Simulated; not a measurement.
# Sr4Cr2N6, PBE: a self-consistent calculation at fixed positions

Program: an electronic-structure code (development build), plane waves with its own PAW datasets. The cell matches entry 7012865 of the Crystallography Open Database, at 0.986 times its volume per atom.

## Input

Lengths are in Å, energies in eV and positions fractional. Keys for the starting density, mixing and convergence are left out.

```yaml
crystal:
  lattice:
    - [5.691178, 0.0, 0.0]
    - [2.556905, 5.345297, 0.0]
    - [2.48031, 0.996043, 6.064539]
  atoms:
    - { symbol: Sr, position: [0.34312, 0.05436, 0.80488] }
    - { symbol: Sr, position: [0.65688, 0.94564, 0.19512] }
    - { symbol: Sr, position: [0.08398, 0.68416, 0.67076] }
    - { symbol: Sr, position: [0.91602, 0.31584, 0.32924] }
    - { symbol: Cr, position: [0.35986, 0.55818, 0.18368] }
    - { symbol: Cr, position: [0.64014, 0.44182, 0.81632] }
    - { symbol: "N", position: [0.129, 0.8568, 0.2391] }
    - { symbol: "N", position: [0.871, 0.1432, 0.7609] }
    - { symbol: "N", position: [0.309, 0.4133, 0.9924] }
    - { symbol: "N", position: [0.691, 0.5867, 0.0076] }
    - { symbol: "N", position: [0.3997, 0.3369, 0.4122] }
    - { symbol: "N", position: [0.6003, 0.6631, 0.5878] }
kpoints:
  mp_grid: { grid: [4, 4, 3], shift: [0.0, 0.5, 0.0] }
magnetization:
  spin_polarized: false
scf:
  occupations: { method: fermi_dirac }
  lower_state_search: "off"
hamiltonian:
  pseudopotentials: { kind: paw }
  xc: pbe
basis:
  ecutwfc: 420
```

## Result

- Free energy: -23247.5593 eV per cell, -1937.2966 eV per atom (its zero depends on the PAW datasets)
- Energy extrapolated to zero smearing: -23247.5532 eV per cell
- Valence electrons: 98
- k-points at the start of the run: 24
- Spin: not polarised

Electrons near each atom are the smooth valence density's integral over a sphere (radii in Å: Sr 1.40, Cr 1.40, N 1.02). The spheres may overlap, only waves up to 11 Å⁻¹ are summed, and the values aren't ionic charges.

| Atom | Electrons |
|---|---|
| Sr 1 | 8.12 |
| Sr 2 | 8.12 |
| Sr 3 | 8.15 |
| Sr 4 | 8.15 |
| Cr 5 | 15.46 |
| Cr 6 | 15.46 |
| N 7 | 4.88 |
| N 8 | 4.88 |
| N 9 | 4.92 |
| N 10 | 4.92 |
| N 11 | 4.92 |
| N 12 | 4.92 |

Long-wave Fourier components of the smooth valence density, as its integral over the cell times exp(-iG·r), in electrons:

| h k l | d, Å | Re | Im |
|---|---|---|---|
| 0 0 1 | 6.064 | 9.82 | 0.00 |
| 0 1 0 | 5.275 | -21.3 | 0.00 |
| 1 0 0 | 4.920 | -14.7 | 0.00 |
| 1 1 1 | 4.599 | 14.4 | 0.00 |
| 1 0 1 | 4.501 | -18.8 | 0.00 |
| 1 1 0 | 4.500 | 17.1 | 0.00 |
| 0 1 1 | 4.344 | -0.91 | 0.00 |
| 0 1 -1 | 3.694 | -8.99 | 0.00 |
| 1 1 2 | 3.169 | -2.64 | 0.00 |
| 1 -1 0 | 3.084 | 7.22 | 0.00 |
| 1 1 -1 | 3.074 | -6.36 | 0.00 |
| 0 0 2 | 3.032 | -21.7 | 0.00 |
| 1 0 2 | 2.991 | -8.30 | 0.00 |
| 1 2 1 | 2.922 | 0.38 | 0.00 |

This state isn't known to be the ground state.
